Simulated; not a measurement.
# Fe2In4S8, r2SCAN: a self-consistent calculation at fixed positions

Program: an electronic-structure code (development build), plane waves with its own PAW datasets. The cell is disordered. It was generated, and needn't be a real material.

## Input

Lengths are in Å, energies in eV and positions fractional. Keys for the starting density, mixing and convergence are left out.

```yaml
crystal:
  lattice:
    - [7.021902, 0.635648, -0.722748]
    - [-0.81182, 6.202761, 0.863235]
    - [-0.154697, -0.327272, 7.19858]
  atoms:
    - { symbol: Fe, position: [0.935888, 0.890177, 0.255699] }
    - { symbol: Fe, position: [0.496258, 0.352151, 0.599341] }
    - { symbol: In, position: [0.587293, 0.041369, 0.943109] }
    - { symbol: In, position: [0.236004, 0.753193, 0.037039] }
    - { symbol: In, position: [0.963627, 0.035156, 0.748884] }
    - { symbol: In, position: [0.716443, 0.274833, 0.290497] }
    - { symbol: S, position: [0.299818, 0.962518, 0.577209] }
    - { symbol: S, position: [0.176758, 0.434952, 0.773517] }
    - { symbol: S, position: [0.519877, 0.484788, 0.960819] }
    - { symbol: S, position: [0.213167, 0.607681, 0.423087] }
    - { symbol: S, position: [0.055545, 0.316862, 0.10204] }
    - { symbol: S, position: [0.635334, 0.749782, 0.691613] }
    - { symbol: S, position: [0.557823, 0.79018, 0.325867] }
    - { symbol: S, position: [0.882567, 0.563861, 0.543164] }
kpoints:
  mp_grid: { grid: [3, 3, 3], shift: [0.0, 0.0, 0.5] }
magnetization:
  spin_polarized: false
scf:
  occupations: { method: methfessel_paxton, width: 0.0183 }
  lower_state_search: "off"
hamiltonian:
  pseudopotentials: { kind: paw }
  xc: r2scan
basis:
  ecutwfc: 500
```

## Result

- Free energy: -38654.6919 eV per cell, -2761.0494 eV per atom (its zero depends on the PAW datasets)
- Energy extrapolated to zero smearing: -38654.6918 eV per cell
- Valence electrons: 132
- k-points at the start of the run: 14
- Spin: not polarised

Electrons near each atom are the smooth valence density's integral over a sphere (radii in Å: Fe 1.40, In 1.40, S 1.32). The spheres may overlap, only waves up to 11 Å⁻¹ are summed, and the values aren't ionic charges.

| Atom | Electrons |
|---|---|
| Fe 1 | 14.94 |
| Fe 2 | 15.01 |
| In 3 | 11.33 |
| In 4 | 11.29 |
| In 5 | 11.26 |
| In 6 | 11.28 |
| S 7 | 5.04 |
| S 8 | 5.06 |
| S 9 | 5.13 |
| S 10 | 5.07 |
| S 11 | 5.06 |
| S 12 | 5.11 |
| S 13 | 5.06 |
| S 14 | 5.09 |

Long-wave Fourier components of the smooth valence density, as the integral over the cell of the density times exp(-iG·r), in electrons:

| h k l | d, Å | Re | Im |
|---|---|---|---|
| 0 0 1 | 7.121 | -1.99 | 0.37 |
| 1 0 0 | 7.024 | -3.98 | 7.32 |
| 0 1 0 | 6.281 | 8.91 | 1.26 |
| 1 0 -1 | 5.339 | -5.79 | 7.12 |
| 0 1 1 | 4.933 | 22.8 | 3.39 |
| 1 -1 0 | 4.782 | 1.58 | -2.38 |
| 1 0 1 | 4.719 | 12.5 | -18.6 |
| 1 1 0 | 4.588 | 27.0 | 23.1 |
| 0 1 -1 | 4.516 | 1.85 | 9.59 |
| 1 -1 -1 | 4.281 | -11.6 | 3.95 |
| 1 1 -1 | 3.884 | -3.25 | 7.60 |
| 1 1 1 | 3.830 | 2.29 | -8.63 |
| 1 -1 1 | 3.718 | -16.5 | 24.5 |
| 0 0 2 | 3.561 | -7.55 | -6.93 |

This state isn't known to be the ground state. Spin polarisation was switched off, and a magnetic state may lie much lower.
